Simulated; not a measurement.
# PdMg, HSE06: a self-consistent calculation at fixed positions

Program: an electronic-structure code (development build), plane waves with its own PAW datasets. The cell is a known structure type with other elements put in, then strained and with its atoms displaced. It was generated, and needn't be a real material.

## Input

Lengths are in Å, energies in eV and positions fractional. Keys for the starting density, mixing and convergence are left out.

```yaml
crystal:
  lattice:
    - [3.155661, 0.06256, 0.041748]
    - [0.06256, 3.13289, 0.064235]
    - [0.041748, 0.064235, 2.975362]
  atoms:
    - { symbol: Pd, position: [0.017046, 0.004246, 0.000183], spin: 1.0 }
    - { symbol: Mg, position: [0.55833, 0.515062, 0.559155] }
kpoints:
  mp_grid: { grid: [6, 6, 6], shift: [0, 0, 0] }
magnetization:
  spin_polarized: true
scf:
  occupations: { method: fermi_dirac, width: 0.03 }
hamiltonian:
  pseudopotentials: { kind: paw }
  xc: hse06
basis:
  ecutwfc: 420
```

## Result

- Free energy: -8900.8095 eV per cell, -4450.4048 eV per atom (its zero depends on the PAW datasets)
- Energy extrapolated to zero smearing: -8900.8084 eV per cell
- Valence electrons: 28
- k-points at the start of the run: 112
- Spin: collinear, with every site's spin moment under 0.01 μB

Electrons near each atom are the smooth valence density's integral over a sphere (radii in Å: Pd 1.40, Mg 1.40). The spheres may overlap, only waves up to 11 Å⁻¹ are summed, and the values aren't ionic charges.

| Atom | Electrons |
|---|---|
| Pd 1 | 17.49 |
| Mg 2 | 9.40 |

Long-wave Fourier components of the smooth valence density, as its integral over the cell times exp(-iG·r), in electrons:

| h k l | d, Å | Re | Im |
|---|---|---|---|
| 1 0 0 | 3.153 | 5.29 | 1.33 |
| 0 1 0 | 3.129 | 4.86 | 0.37 |
| 0 0 1 | 2.973 | 5.01 | 2.59 |
| 1 1 0 | 2.265 | 14.2 | -3.91 |
| 0 1 1 | 2.201 | 13.9 | -2.97 |
| 1 0 1 | 2.192 | 12.9 | -4.98 |
| 1 -1 0 | 2.179 | 14.1 | -2.29 |
| 1 0 -1 | 2.135 | 14.1 | -0.83 |
| 0 1 -1 | 2.112 | 13.7 | 1.42 |
| 1 1 1 | 1.846 | 2.77 | 3.17 |
| 1 -1 -1 | 1.766 | 0.72 | -1.00 |
| 1 1 -1 | 1.761 | 0.66 | -0.33 |
| 1 -1 1 | 1.748 | 1.67 | 2.66 |
| 2 0 0 | 1.577 | 8.20 | -4.22 |

This state isn't known to be the ground state.
